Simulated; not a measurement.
# Se2W2Hf2, r2SCAN0: a self-consistent calculation at fixed positions

Program: an electronic-structure code (development build), plane waves with its own PAW datasets. The cell is a known structure type with other elements put in, at an estimated volume. It was generated, and needn't be a real material.

## Input

Lengths are in Å, energies in eV and positions fractional. Keys for the starting density, mixing and convergence are left out.

```yaml
crystal:
  lattice:
    - [3.639554, 0.0, 0.0]
    - [0.0, 3.639554, 0.0]
    - [0.0, 0.0, 8.087898]
  atoms:
    - { symbol: Se, position: [0.0, 0.5, 0.618] }
    - { symbol: Se, position: [0.5, 0.0, 0.382] }
    - { symbol: W, position: [0.0, 0.0, 0.0] }
    - { symbol: W, position: [0.5, 0.5, 0.0] }
    - { symbol: Hf, position: [0.0, 0.5, 0.267] }
    - { symbol: Hf, position: [0.5, 0.0, 0.733] }
kpoints:
  mp_grid: { grid: [3, 3, 1], shift: [0, 0, 0] }
magnetization:
  spin_polarized: false
scf:
  occupations: { method: methfessel_paxton, width: 0.1205 }
hamiltonian:
  pseudopotentials: { kind: paw }
  xc: r2scan0
basis:
  ecutwfc: 500
```

## Result

The hybrid ran on the mesh above. Its free energy and density were then corrected to a 5×5×3 mesh, by adding the change that an r2SCAN run showed between the two meshes.

- Free energy: -63199.4491 eV per cell, -10533.2415 eV per atom (its zero depends on the PAW datasets)
- Valence electrons: 112
- k-points at the start of the run: 3
- Spin: not polarised

Electrons near each atom are the smooth valence density's integral over a sphere (radii in Å: Se 1.40, W 1.40, Hf 1.40). The spheres may overlap, only waves up to 11 Å⁻¹ are summed, and the values aren't ionic charges.

| Atom | Electrons |
|---|---|
| Se 1 | 15.32 |
| Se 2 | 15.32 |
| W 3 | 12.95 |
| W 4 | 12.95 |
| Hf 5 | 24.11 |
| Hf 6 | 24.11 |

Long-wave Fourier components of the smooth valence density, as its integral over the cell times exp(-iG·r), in electrons:

| h k l | d, Å | Re | Im |
|---|---|---|---|
| 0 0 1 | 8.088 | -1.85 | 0.00 |
| 0 0 2 | 4.044 | -18.2 | 0.00 |
| 0 1 1 | 3.319 | 0.00 | 21.1 |
| 0 1 -1 | 3.319 | 0.00 | -21.1 |
| 1 0 1 | 3.319 | 0.00 | -21.1 |
| 1 0 -1 | 3.319 | 0.00 | 21.1 |
| 0 1 2 | 2.705 | 0.00 | 13.5 |
| 0 1 -2 | 2.705 | 0.00 | -13.5 |
| 1 0 2 | 2.705 | 0.00 | -13.5 |
| 1 0 -2 | 2.705 | 0.00 | 13.5 |
| 0 0 3 | 2.696 | 35.2 | 0.00 |
| 1 1 0 | 2.574 | -38.6 | 0.00 |
| 1 -1 0 | 2.574 | -38.6 | 0.00 |
| 1 1 1 | 2.452 | 28.3 | 0.00 |

This state isn't known to be the ground state.
